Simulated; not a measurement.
# Mn2W2O8, RPBE: a self-consistent calculation at fixed positions

Program: an electronic-structure code (development build), plane waves with its own PAW datasets. The cell is a known structure type with other elements put in, at an estimated volume. It was generated, and needn't be a real material.

## Input

Lengths are in Å, energies in eV and positions fractional. Keys for the starting density, mixing and convergence are left out.

```yaml
crystal:
  lattice:
    - [4.66620795, 0.0, 0.0]
    - [0.0, 5.68907619, 0.0]
    - [-0.05406401, 0.0, 4.90000423]
  atoms:
    - { symbol: Mn, position: [0.5, 0.6833, 0.25] }
    - { symbol: Mn, position: [0.5, 0.3167, 0.75] }
    - { symbol: W, position: [0.0, 0.1823, 0.25] }
    - { symbol: W, position: [0.0, 0.8177, 0.75] }
    - { symbol: O, position: [0.2547, 0.3772, 0.4005] }
    - { symbol: O, position: [0.7453, 0.3772, 0.0995] }
    - { symbol: O, position: [0.7453, 0.6228, 0.5995] }
    - { symbol: O, position: [0.2547, 0.6228, 0.9005] }
    - { symbol: O, position: [0.2171, 0.8955, 0.436] }
    - { symbol: O, position: [0.7829, 0.8955, 0.064] }
    - { symbol: O, position: [0.7829, 0.1045, 0.564] }
    - { symbol: O, position: [0.2171, 0.1045, 0.936] }
kpoints:
  mp_grid: { grid: [4, 3, 4], shift: [0.5, 0.5, 0.0] }
magnetization:
  spin_polarized: false
scf:
  occupations: { method: fermi_dirac }
  lower_state_search: "off"
hamiltonian:
  pseudopotentials: { kind: paw }
  xc: rpbe
basis:
  ecutwfc: 420
```

## Result

- Free energy: -33154.6543 eV per cell, -2762.8879 eV per atom (its zero depends on the PAW datasets)
- Energy extrapolated to zero smearing: -33154.4277 eV per cell
- Valence electrons: 106
- k-points at the start of the run: 16
- Spin: not polarised

Electrons near each atom are the smooth valence density's integral over a sphere (radii in Å: Mn 1.40, W 1.40, O 0.95). The spheres may overlap, only waves up to 11 Å⁻¹ are summed, and the values aren't ionic charges.

| Atom | Electrons |
|---|---|
| Mn 1 | 14.56 |
| Mn 2 | 14.56 |
| W 3 | 13.79 |
| W 4 | 13.79 |
| O 5 | 5.80 |
| O 6 | 5.80 |
| O 7 | 5.80 |
| O 8 | 5.80 |
| O 9 | 5.81 |
| O 10 | 5.81 |
| O 11 | 5.81 |
| O 12 | 5.81 |

Long-wave Fourier components of the smooth valence density, as its integral over the cell times exp(-iG·r), in electrons:

| h k l | d, Å | Re | Im |
|---|---|---|---|
| 0 1 0 | 5.689 | 0.21 | 0.00 |
| 1 0 0 | 4.666 | -0.99 | 0.00 |
| 0 1 1 | 3.713 | 1.82 | 0.00 |
| 0 1 -1 | 3.713 | -1.82 | 0.00 |
| 1 1 0 | 3.608 | 19.8 | 0.00 |
| 1 -1 0 | 3.608 | 19.8 | 0.00 |
| 1 1 -1 | 2.917 | 30.3 | 0.00 |
| 1 -1 -1 | 2.917 | -30.3 | 0.00 |
| 1 1 1 | 2.893 | -29.6 | 0.00 |
| 1 -1 1 | 2.893 | 29.6 | 0.00 |
| 0 2 0 | 2.845 | -17.5 | 0.00 |
| 0 2 1 | 2.460 | -7.09 | 0.00 |
| 0 2 -1 | 2.460 | 7.09 | 0.00 |
| 0 0 2 | 2.450 | -13.8 | 0.00 |

This state isn't known to be the ground state.
